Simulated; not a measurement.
# H3SrFe, r2SCAN +U: a self-consistent calculation at fixed positions

Program: an electronic-structure code (development build), plane waves with its own PAW datasets. The cell is a known structure type with other elements put in, at an estimated volume. It was generated, and needn't be a real material.

## Input

Lengths are in Å, energies in eV and positions fractional. Keys for the starting density, mixing and convergence are left out.

```yaml
crystal:
  lattice:
    - [3.705833, 0.0, 0.0]
    - [0.0, 3.705833, 0.0]
    - [0.0, 0.0, 3.705833]
  atoms:
    - { symbol: H, position: [0.5, 0.0, 0.0] }
    - { symbol: H, position: [0.0, 0.5, 0.0] }
    - { symbol: H, position: [0.0, 0.0, 0.5] }
    - { symbol: Sr, position: [0.5, 0.5, 0.5] }
    - { symbol: Fe, position: [0.0, 0.0, 0.0] }
kpoints:
  mp_grid: { grid: [5, 5, 5], shift: [0.0, 0.0, 0.0] }
magnetization:
  spin_polarized: false
scf:
  occupations: { method: fermi_dirac, width: 0.0283 }
  lower_state_search: "off"
hamiltonian:
  pseudopotentials: { kind: paw }
  xc: r2scan
  hubbard:
    projectors: all-electron-ortho-atomic
    sites: [{ species: Fe, l: d, u: 3.08, j: 0.8 }]
basis:
  ecutwfc: 500
```

## Result

- Free energy: -8088.1080 eV per cell, -1617.6216 eV per atom (its zero depends on the PAW datasets)
- Energy extrapolated to zero smearing: -8088.0893 eV per cell
- Valence electrons: 29
- k-points at the start of the run: 10
- Spin: not polarised

Electrons near each atom are the smooth valence density's integral over a sphere (radii in Å: H 0.66, Sr 1.40, Fe 1.40). The spheres may overlap, only waves up to 11 Å⁻¹ are summed, and the values aren't ionic charges.

| Atom | Electrons |
|---|---|
| H 1 | 0.68 |
| H 2 | 0.68 |
| H 3 | 0.68 |
| Sr 4 | 8.12 |
| Fe 5 | 15.79 |

Eigenvalues of the Hubbard occupation matrices (for one spin):

- Fe 5 3d: 0.39 0.39 0.95 0.95 0.95

Long-wave Fourier components of the smooth valence density, as its integral over the cell times exp(-iG·r), in electrons:

| h k l | d, Å | Re | Im |
|---|---|---|---|
| 0 0 1 | 3.706 | 7.82 | 0.00 |
| 0 1 0 | 3.706 | 7.82 | 0.00 |
| 1 0 0 | 3.706 | 7.82 | 0.00 |
| 0 1 1 | 2.620 | 13.8 | 0.00 |
| 0 1 -1 | 2.620 | 13.8 | 0.00 |
| 1 0 1 | 2.620 | 13.8 | 0.00 |
| 1 0 -1 | 2.620 | 13.8 | 0.00 |
| 1 1 0 | 2.620 | 13.8 | 0.00 |
| 1 -1 0 | 2.620 | 13.8 | 0.00 |
| 1 1 1 | 2.140 | 4.73 | 0.00 |
| 1 1 -1 | 2.140 | 4.73 | 0.00 |
| 1 -1 1 | 2.140 | 4.73 | 0.00 |
| 1 -1 -1 | 2.140 | 4.73 | 0.00 |
| 0 0 2 | 1.853 | 10.8 | 0.00 |

This state isn't known to be the ground state.
